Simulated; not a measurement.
# CrZrSb2, PBE: a self-consistent calculation at fixed positions

Program: an electronic-structure code (development build), plane waves with its own PAW datasets. The cell is a known structure type with other elements put in, then strained and with its atoms displaced. It was generated, and needn't be a real material.

## Input

Lengths are in Å, energies in eV and positions fractional. Keys for the starting density, mixing and convergence are left out.

```yaml
crystal:
  lattice:
    - [-0.003585, -1.85641, 3.117934]
    - [0.939133, -3.39344, 0.043609]
    - [7.222198, 0.031973, 0.011184]
  atoms:
    - { symbol: Cr, position: [0.994559, 0.052277, 0.996505] }
    - { symbol: Zr, position: [0.430232, 0.034159, 0.515147] }
    - { symbol: Sb, position: [0.248023, 0.473876, 0.771493] }
    - { symbol: Sb, position: [0.776367, 0.490104, 0.212098] }
kpoints:
  mp_grid: { grid: [6, 6, 3], shift: [0.0, 0.5, 0.5] }
magnetization:
  spin_polarized: false
scf:
  occupations: { method: fermi_dirac }
  lower_state_search: "off"
hamiltonian:
  pseudopotentials: { kind: paw }
  xc: pbe
basis:
  ecutwfc: 420
```

## Result

- Free energy: -20528.4659 eV per cell, -5132.1165 eV per atom (its zero depends on the PAW datasets)
- Energy extrapolated to zero smearing: -20528.3607 eV per cell
- Valence electrons: 56
- k-points at the start of the run: 54
- Spin: not polarised

Electrons near each atom are the smooth valence density's integral over a sphere (radii in Å: Cr 1.40, Zr 1.40, Sb 1.40). The spheres may overlap, only waves up to 11 Å⁻¹ are summed, and the values aren't ionic charges.

| Atom | Electrons |
|---|---|
| Cr 1 | 13.80 |
| Zr 2 | 10.32 |
| Sb 3 | 13.63 |
| Sb 4 | 13.51 |

Long-wave Fourier components of the smooth valence density, as its integral over the cell times exp(-iG·r), in electrons:

| h k l | d, Å | Re | Im |
|---|---|---|---|
| 0 0 1 | 6.878 | 7.54 | 1.52 |
| 0 0 2 | 3.439 | -1.31 | -2.81 |
| 1 0 0 | 3.095 | 5.71 | -2.45 |
| 1 1 0 | 3.057 | 0.71 | -4.27 |
| 0 1 1 | 3.020 | 0.95 | -1.47 |
| 1 0 -1 | 3.009 | -2.48 | 5.42 |
| 1 1 1 | 2.979 | -2.76 | -3.38 |
| 0 1 0 | 2.898 | -2.88 | -6.22 |
| 1 0 1 | 2.666 | 29.4 | 1.77 |
| 0 1 2 | 2.650 | 27.6 | -1.22 |
| 1 1 -1 | 2.638 | 27.9 | -1.33 |
| 1 0 -2 | 2.510 | -2.13 | -1.64 |
| 1 1 2 | 2.495 | -0.07 | -2.74 |
| 0 1 -1 | 2.420 | -0.27 | -2.46 |

This state isn't known to be the ground state.
